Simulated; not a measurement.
# Bi2IO4, HSE06: a self-consistent calculation at fixed positions

Program: an electronic-structure code (development build), plane waves with its own PAW datasets. The cell is a crystal's, with a point defect. It was generated, and needn't be a real material.

## Input

Lengths are in Å, energies in eV and positions fractional. Keys for the starting density, mixing and convergence are left out.

```yaml
crystal:
  lattice:
    - [3.908053, -0.001251, 0.02648]
    - [-0.001251, 3.943428, 0.066185]
    - [0.064825, 0.162027, 9.793468]
  atoms:
    - { symbol: Bi, position: [0.486811, 0.46792, 0.733363] }
    - { symbol: Bi, position: [0.49124, 0.492405, 0.258902] }
    - { symbol: I, position: [0.989819, 0.017379, 0.513387] }
    - { symbol: O, position: [0.451845, 0.941129, 0.860872] }
    - { symbol: O, position: [0.967273, 0.477608, 0.874206] }
    - { symbol: O, position: [0.466697, 0.902832, 0.160235] }
    - { symbol: O, position: [0.01038, 0.570374, 0.119808] }
kpoints:
  mp_grid: { grid: [3, 3, 1], shift: [0, 0, 0] }
magnetization:
  spin_polarized: false
scf:
  occupations: { method: gaussian, width: 0.0113 }
hamiltonian:
  pseudopotentials: { kind: paw }
  xc: hse06
basis:
  ecutwfc: 420
```

## Result

The hybrid ran on the mesh above. Its free energy and density were then corrected to a 5×5×2 mesh, by adding the change that a PBE run showed between the two meshes.

- Free energy: -34573.2830 eV per cell, -4939.0404 eV per atom (its zero depends on the PAW datasets)
- Valence electrons: 71
- k-points at the start of the run: 5
- Spin: not polarised

Electrons near each atom are the smooth valence density's integral over a sphere (radii in Å: Bi 1.40, I 1.40, O 0.95). The spheres may overlap, only waves up to 11 Å⁻¹ are summed, and the values aren't ionic charges.

| Atom | Electrons |
|---|---|
| Bi 1 | 12.53 |
| Bi 2 | 12.92 |
| I 3 | 15.13 |
| O 4 | 5.37 |
| O 5 | 5.33 |
| O 6 | 5.61 |
| O 7 | 5.30 |

Long-wave Fourier components of the smooth valence density, as its integral over the cell times exp(-iG·r), in electrons:

| h k l | d, Å | Re | Im |
|---|---|---|---|
| 0 0 1 | 9.789 | -2.77 | 1.03 |
| 0 0 2 | 4.894 | -11.4 | -2.86 |
| 0 1 0 | 3.942 | -7.67 | 2.36 |
| 1 0 0 | 3.908 | -7.10 | -2.45 |
| 0 1 1 | 3.699 | -7.20 | 6.15 |
| 1 0 1 | 3.646 | -9.23 | -0.03 |
| 0 1 -1 | 3.615 | -15.8 | 4.43 |
| 1 0 -1 | 3.613 | -8.20 | -3.29 |
| 0 0 3 | 3.263 | -21.1 | 4.44 |
| 0 1 2 | 3.121 | 26.5 | -1.00 |
| 1 0 2 | 3.074 | 28.1 | 1.09 |
| 1 0 -2 | 3.034 | 29.2 | 3.56 |
| 0 1 -2 | 3.021 | 20.0 | 0.28 |
| 1 -1 0 | 2.776 | 7.71 | 0.94 |

This state isn't known to be the ground state.
